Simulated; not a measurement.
# Cu2P2S2, PBE +U with spin-orbit coupling: a self-consistent calculation at fixed positions

Program: an electronic-structure code (development build), plane waves with its own PAW datasets. The cell is a known structure type with other elements put in, at an estimated volume. It was generated, and needn't be a real material.

## Input

Lengths are in Å, energies in eV and positions fractional. Keys for the starting density, mixing and convergence are left out.

```yaml
crystal:
  lattice:
    - [0.0, 0.0, 4.675748]
    - [3.402163, 0.0, 0.0]
    - [1.701082, 5.878083, -2.337874]
  atoms:
    - { symbol: Cu, position: [0.6232, 0.8768, 0.2464], spin: 1, spin_axis: [0.25968, 0.89733, -0.35689] }
    - { symbol: Cu, position: [0.3768, 0.1232, 0.7536], spin: 1, spin_axis: [0.25968, 0.89733, -0.35689] }
    - { symbol: P, position: [0.235, 0.5, 0.0] }
    - { symbol: P, position: [0.765, 0.5, 0.0] }
    - { symbol: S, position: [0.212, 0.788, 0.424] }
    - { symbol: S, position: [0.788, 0.212, 0.576] }
kpoints:
  mp_grid: { grid: [4, 6, 3], shift: [0.0, 0.5, 0.0] }
magnetization:
  noncollinear: true
  spin_orbit: true
scf:
  occupations: { method: fermi_dirac }
hamiltonian:
  pseudopotentials: { kind: paw_fr }
  xc: pbe
  hubbard:
    projectors: all-electron-ortho-atomic
    sites: [{ species: Cu, l: d, u_eff: 5.12 }]
basis:
  ecutwfc: 420
```

## Result

- Free energy: -16562.5555 eV per cell, -2760.4259 eV per atom (its zero depends on the PAW datasets)
- Energy extrapolated to zero smearing: -16562.4878 eV per cell
- Valence electrons: 60
- k-points at the start of the run: 36
- Spin: spinor wavefunctions, with every site's spin moment under 0.01 μB

Electrons near each atom are the smooth valence density's integral over a sphere (radii in Å: Cu 1.40, P 1.39, S 1.32). The spheres may overlap, only waves up to 11 Å⁻¹ are summed, and the values aren't ionic charges.

| Atom | Electrons |
|---|---|
| Cu 1 | 18.61 |
| Cu 2 | 18.61 |
| P 3 | 4.51 |
| P 4 | 4.51 |
| S 5 | 5.11 |
| S 6 | 5.11 |

Eigenvalues of the Hubbard occupation matrices (spin and orbital together):

- Cu 1 3d: 0.96 0.96 0.97 0.97 0.97 0.97 0.97 0.97 0.99 0.99
- Cu 2 3d: 0.96 0.96 0.97 0.97 0.97 0.97 0.97 0.97 0.99 0.99

Long-wave Fourier components of the smooth valence density, as its integral over the cell times exp(-iG·r), in electrons:

| h k l | d, Å | Re | Im |
|---|---|---|---|
| 0 0 1 | 5.878 | -0.24 | 0.00 |
| 1 0 0 | 4.345 | -21.2 | 0.00 |
| 1 0 -1 | 4.345 | -21.2 | 0.00 |
| 0 1 1 | 3.268 | 18.9 | 0.00 |
| 0 1 0 | 3.268 | 18.9 | 0.00 |
| 1 0 1 | 3.003 | 16.8 | 0.00 |
| 1 0 -2 | 3.003 | 16.8 | 0.00 |
| 0 0 2 | 2.939 | -22.8 | 0.00 |
| 1 1 0 | 2.751 | -23.9 | 0.00 |
| 1 -1 -1 | 2.751 | -23.9 | 0.00 |
| 0 1 2 | 2.569 | -23.0 | 0.00 |
| 0 1 -1 | 2.569 | -23.0 | 0.00 |
| 1 1 1 | 2.492 | -3.84 | 0.00 |
| 1 -1 -2 | 2.492 | -3.83 | 0.00 |

This state isn't known to be the ground state.
